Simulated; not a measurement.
# Zn2I4, r2SCAN: a self-consistent calculation at fixed positions

Program: an electronic-structure code (development build), plane waves with its own PAW datasets. The cell is a slab in vacuum. It was generated, and needn't be a real material.

## Input

Lengths are in Å, energies in eV and positions fractional. Keys for the starting density, mixing and convergence are left out.

```yaml
crystal:
  lattice:
    - [4.122639, 0.0, 0.0]
    - [-0.130467, 13.449084, 0.0]
    - [0.0, 0.0, 13.313715]
  atoms:
    - { symbol: Zn, position: [0.252448, 0.989263, 0.221796] }
    - { symbol: Zn, position: [0.254922, 0.501866, 0.042738] }
    - { symbol: I, position: [0.26904, 0.365688, 0.225326] }
    - { symbol: I, position: [0.278555, 0.870667, 0.051988] }
    - { symbol: I, position: [0.76869, 0.622646, 0.132268] }
    - { symbol: I, position: [0.731243, 0.120071, 0.137765] }
kpoints:
  mp_grid: { grid: [5, 2, 1], shift: [0.0, 0.0, 0.0] }
magnetization:
  spin_polarized: false
scf:
  occupations: { method: fermi_dirac }
  lower_state_search: "off"
hamiltonian:
  pseudopotentials: { kind: paw }
  xc: r2scan
basis:
  ecutwfc: 500
```

## Result

- Free energy: -36762.0689 eV per cell, -6127.0115 eV per atom (its zero depends on the PAW datasets)
- Energy extrapolated to zero smearing: -36761.9781 eV per cell
- Valence electrons: 92
- k-points at the start of the run: 6
- Spin: not polarised

Electrons near each atom are the smooth valence density's integral over a sphere (radii in Å: Zn 1.40, I 1.40). The spheres may overlap, only waves up to 11 Å⁻¹ are summed, and the values aren't ionic charges.

| Atom | Electrons |
|---|---|
| Zn 1 | 10.75 |
| Zn 2 | 10.72 |
| I 3 | 14.97 |
| I 4 | 15.01 |
| I 5 | 15.01 |
| I 6 | 15.00 |

Long-wave Fourier components of the smooth valence density, as the integral over the cell of the density times exp(-iG·r), in electrons:

| h k l | d, Å | Re | Im |
|---|---|---|---|
| 0 1 0 | 13.449 | 0.52 | 0.73 |
| 0 0 1 | 13.314 | 53.4 | -61.0 |
| 0 1 1 | 9.462 | -7.62 | 8.59 |
| 0 1 -1 | 9.462 | 7.40 | 11.3 |
| 0 2 0 | 6.724 | 20.3 | 1.14 |
| 0 0 2 | 6.657 | -7.04 | -53.3 |
| 0 2 1 | 6.002 | 10.5 | -15.4 |
| 0 2 -1 | 6.002 | 13.5 | 9.08 |
| 0 1 2 | 5.966 | 1.40 | 17.6 |
| 0 1 -2 | 5.966 | -6.10 | 20.7 |
| 0 2 2 | 4.731 | -13.8 | -9.18 |
| 0 2 -2 | 4.731 | 13.9 | 8.87 |
| 0 3 0 | 4.483 | 1.02 | 2.87 |
| 0 0 3 | 4.438 | -18.6 | -12.7 |

This state isn't known to be the ground state.
